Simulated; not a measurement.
# Li5O5Sb, a composed functional: a self-consistent calculation at fixed positions

Program: an electronic-structure code (development build), plane waves with its own PAW datasets. The cell matches entry 1530019 of the Crystallography Open Database, at 1.008 times its volume per atom.

## Input

Lengths are in Å, energies in eV and positions fractional. Keys for the starting density, mixing and convergence are left out.

```yaml
crystal:
  lattice:
    - [0.0, 3.994654, 0.0]
    - [4.875002, -1.997327, 0.0]
    - [1.894563, 0.0, -5.489771]
  atoms:
    - { symbol: Li, position: [0.307, 0.614, 0.853] }
    - { symbol: Li, position: [0.693, 0.386, 0.147] }
    - { symbol: O, position: [0.1426, 0.2852, 0.1736] }
    - { symbol: O, position: [0.8574, 0.7148, 0.8264] }
    - { symbol: Sb, position: [0.0, 0.0, 0.0] }
    - { symbol: O, position: [0.1576, 0.3152, 0.686] }
    - { symbol: O, position: [0.8424, 0.6848, 0.314] }
    - { symbol: Li, position: [0.0, 0.0, 0.5] }
    - { symbol: Li, position: [0.286, 0.572, 0.346] }
    - { symbol: Li, position: [0.714, 0.428, 0.654] }
    - { symbol: O, position: [0.5, 0.0, 0.0] }
kpoints:
  mp_grid: { grid: [5, 4, 4], shift: [0.0, 0.0, 0.5] }
magnetization:
  spin_polarized: false
scf:
  occupations: { method: cold, width: 0.1328 }
  lower_state_search: "off"
hamiltonian:
  pseudopotentials: { kind: paw }
  xc: { exchange: pbe, correlation: lda }
basis:
  ecutwfc: 420
```

## Result

- Free energy: -10464.0967 eV per cell, -951.2815 eV per atom (its zero depends on the PAW datasets)
- Energy extrapolated to zero smearing: -10464.0967 eV per cell
- Valence electrons: 60
- k-points at the start of the run: 40
- Spin: not polarised

Electrons near each atom are the smooth valence density's integral over a sphere (radii in Å: Li 1.40, O 0.95, Sb 1.40). The spheres may overlap, only waves up to 11 Å⁻¹ are summed, and the values aren't ionic charges.

| Atom | Electrons |
|---|---|
| Li 1 | 3.52 |
| Li 2 | 3.52 |
| O 3 | 5.81 |
| O 4 | 5.81 |
| Sb 5 | 14.05 |
| O 6 | 5.80 |
| O 7 | 5.80 |
| Li 8 | 3.41 |
| Li 9 | 3.51 |
| Li 10 | 3.51 |
| O 11 | 5.84 |

Long-wave Fourier components of the smooth valence density, as its integral over the cell times exp(-iG·r), in electrons:

| h k l | d, Å | Re | Im |
|---|---|---|---|
| 0 0 1 | 5.490 | 16.4 | 0.00 |
| 0 1 0 | 4.608 | 4.54 | 0.00 |
| 0 1 1 | 4.284 | 14.0 | 0.00 |
| 1 0 0 | 3.665 | 16.7 | 0.00 |
| 1 -1 0 | 3.665 | 16.7 | 0.00 |
| 1 0 1 | 3.249 | 3.26 | 0.00 |
| 1 -1 -1 | 3.249 | 3.26 | 0.00 |
| 0 1 -1 | 3.071 | 13.2 | 0.00 |
| 1 0 -1 | 2.881 | 1.87 | 0.00 |
| 1 -1 1 | 2.881 | 1.87 | 0.00 |
| 0 1 2 | 2.792 | 3.14 | 0.00 |
| 0 0 2 | 2.745 | 0.83 | 0.00 |
| 1 1 1 | 2.476 | 1.10 | 0.00 |
| 1 -2 -1 | 2.476 | 1.10 | 0.00 |

This state isn't known to be the ground state.
